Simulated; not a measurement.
# GeI2Ga2SiMn3Ta3, a composed functional: a self-consistent calculation at fixed positions

Program: an electronic-structure code (development build), plane waves with its own PAW datasets. The cell is a stack of two films. It was generated, and needn't be a real material.

## Input

Lengths are in Å, energies in eV and positions fractional. Keys for the starting density, mixing and convergence are left out.

```yaml
crystal:
  lattice:
    - [6.44402, 0.180813, 0.031375]
    - [-0.111008, -4.071314, 0.059885]
    - [0.047719, -0.148352, 10.339127]
  atoms:
    - { symbol: Ge, position: [0.327831, 0.236872, 0.128484] }
    - { symbol: I, position: [0.551101, 0.767201, 0.25094] }
    - { symbol: I, position: [0.036673, 0.765271, 0.250288] }
    - { symbol: Ga, position: [0.672012, 0.974584, 0.754003] }
    - { symbol: Ga, position: [0.165288, 0.05202, 0.938466] }
    - { symbol: Si, position: [0.208502, 0.470343, 0.562564] }
    - { symbol: Mn, position: [0.280511, 0.003167, 0.423315] }
    - { symbol: Mn, position: [0.916766, 0.006819, 0.586075] }
    - { symbol: Mn, position: [0.294524, 0.98222, 0.697399] }
    - { symbol: Ta, position: [0.969981, 0.443505, 0.809428] }
    - { symbol: Ta, position: [0.595977, 0.4714, 0.582236] }
    - { symbol: Ta, position: [0.455727, 0.49477, 0.899414] }
kpoints:
  mp_grid: { grid: [3, 5, 2], shift: [0.0, 0.0, 0.0] }
magnetization:
  spin_polarized: false
scf:
  occupations: { method: fermi_dirac }
  lower_state_search: "off"
hamiltonian:
  pseudopotentials: { kind: paw }
  xc:
    exchange: { pbe: { weight: 1.0, kappa: 0.9, mu: 0.2679 } }
    correlation: pbe
basis:
  ecutwfc: 420
```

## Result

- Free energy: -69444.2243 eV per cell, -5787.0187 eV per atom (its zero depends on the PAW datasets)
- Energy extrapolated to zero smearing: -69443.9388 eV per cell
- Valence electrons: 162
- k-points at the start of the run: 16
- Spin: not polarised

Electrons near each atom are the smooth valence density's integral over a sphere (radii in Å: Ge 1.40, I 1.40, Ga 1.40, Si 1.40, Mn 1.40, Ta 1.40). The spheres may overlap, only waves up to 11 Å⁻¹ are summed, and the values aren't ionic charges.

| Atom | Electrons |
|---|---|
| Ge 1 | 12.94 |
| I 2 | 15.12 |
| I 3 | 15.11 |
| Ga 4 | 12.45 |
| Ga 5 | 12.42 |
| Si 6 | 3.51 |
| Mn 7 | 14.39 |
| Mn 8 | 14.37 |
| Mn 9 | 14.49 |
| Ta 10 | 10.92 |
| Ta 11 | 10.93 |
| Ta 12 | 10.95 |

Long-wave Fourier components of the smooth valence density, as its integral over the cell times exp(-iG·r), in electrons:

| h k l | d, Å | Re | Im |
|---|---|---|---|
| 0 0 1 | 10.335 | -8.52 | 15.7 |
| 1 0 0 | 6.436 | -7.63 | -27.1 |
| 1 0 1 | 5.490 | -14.9 | -6.75 |
| 1 0 -1 | 5.438 | 9.61 | -14.3 |
| 0 0 2 | 5.168 | -25.7 | -6.36 |
| 0 1 0 | 4.065 | 32.8 | 7.21 |
| 1 0 2 | 4.051 | 10.9 | -8.87 |
| 1 0 -2 | 4.009 | -5.09 | -15.0 |
| 0 1 1 | 3.822 | 3.10 | -4.49 |
| 0 1 -1 | 3.746 | -33.3 | -15.7 |
| 1 -1 0 | 3.527 | 22.5 | -19.0 |
| 0 0 3 | 3.445 | -5.56 | 21.6 |
| 1 -1 -1 | 3.358 | 15.9 | 9.13 |
| 1 1 0 | 3.354 | -1.86 | -17.0 |

This state isn't known to be the ground state.
